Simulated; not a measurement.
# TiO3Ca2, a composed functional: a self-consistent calculation at fixed positions

Program: an electronic-structure code (development build), plane waves with its own PAW datasets. The cell is a known structure type with other elements put in, at an estimated volume. It was generated, and needn't be a real material.

## Input

Lengths are in Å, energies in eV and positions fractional. Keys for the starting density, mixing and convergence are left out.

```yaml
crystal:
  lattice:
    - [2.431509, 2.292829, 0.0]
    - [2.431509, -2.292829, 0.0]
    - [1.544619, 0.0, -10.799011]
  atoms:
    - { symbol: Ti, position: [0.702, 0.702, 0.495], spin: 1.0 }
    - { symbol: O, position: [0.183, 0.183, 0.503] }
    - { symbol: O, position: [0.837, 0.837, 0.323] }
    - { symbol: Ca, position: [0.312, 0.312, 0.273] }
    - { symbol: Ca, position: [0.182, 0.182, 0.719] }
    - { symbol: O, position: [0.718, 0.718, 0.662] }
kpoints:
  mp_grid: { grid: [5, 5, 2], shift: [0, 0, 0] }
magnetization:
  spin_polarized: true
scf:
  occupations: { method: cold, width: 0.0692 }
hamiltonian:
  pseudopotentials: { kind: paw }
  xc:
    exchange: pbe
    correlation: pbe
    exx: { coeff: 0.26, omega: 0.276 }
basis:
  ecutwfc: 420
```

## Result

- Free energy: -7843.4212 eV per cell, -1307.2369 eV per atom (its zero depends on the PAW datasets)
- Energy extrapolated to zero smearing: -7843.4213 eV per cell
- Valence electrons: 50
- k-points at the start of the run: 18
- Spin: collinear
- Total spin moment of the cell: about 1.2 μB

Electrons near each atom are the smooth valence density's integral over a sphere (radii in Å: Ti 1.40, O 0.95, Ca 1.40). The spheres may overlap, only waves up to 11 Å⁻¹ are summed, and the values aren't ionic charges. The spin moments are the program's own, from other spheres that don't overlap.

| Atom | Electrons | Spin moment, μB |
|---|---|---|
| Ti 1 | 11.42 | 0.66 |
| O 2 | 5.67 | 0.03 |
| O 3 | 5.77 | -0.01 |
| Ca 4 | 8.51 | 0.01 |
| Ca 5 | 8.50 | 0.01 |
| O 6 | 5.79 | -0.02 |

Long-wave Fourier components of the smooth valence density, as its integral over the cell times exp(-iG·r), in electrons:

| h k l | d, Å | Re | Im |
|---|---|---|---|
| 0 0 1 | 10.799 | -26.1 | -0.59 |
| 0 0 2 | 5.399 | -5.13 | -0.89 |
| 0 0 3 | 3.600 | 3.39 | 1.46 |
| 0 1 0 | 3.320 | 1.49 | 0.82 |
| 1 0 0 | 3.320 | 1.49 | 0.82 |
| 0 1 1 | 3.264 | -0.62 | -3.66 |
| 1 0 1 | 3.264 | -0.62 | -3.66 |
| 0 1 -1 | 3.090 | -0.32 | -6.71 |
| 1 0 -1 | 3.090 | -0.32 | -6.71 |
| 0 1 2 | 2.960 | -1.54 | 8.88 |
| 1 0 2 | 2.960 | -1.54 | 8.88 |
| 0 1 -2 | 2.713 | -1.19 | 6.35 |
| 1 0 -2 | 2.713 | -1.19 | 6.35 |
| 0 0 4 | 2.700 | 15.2 | 0.63 |

This state isn't known to be the ground state.
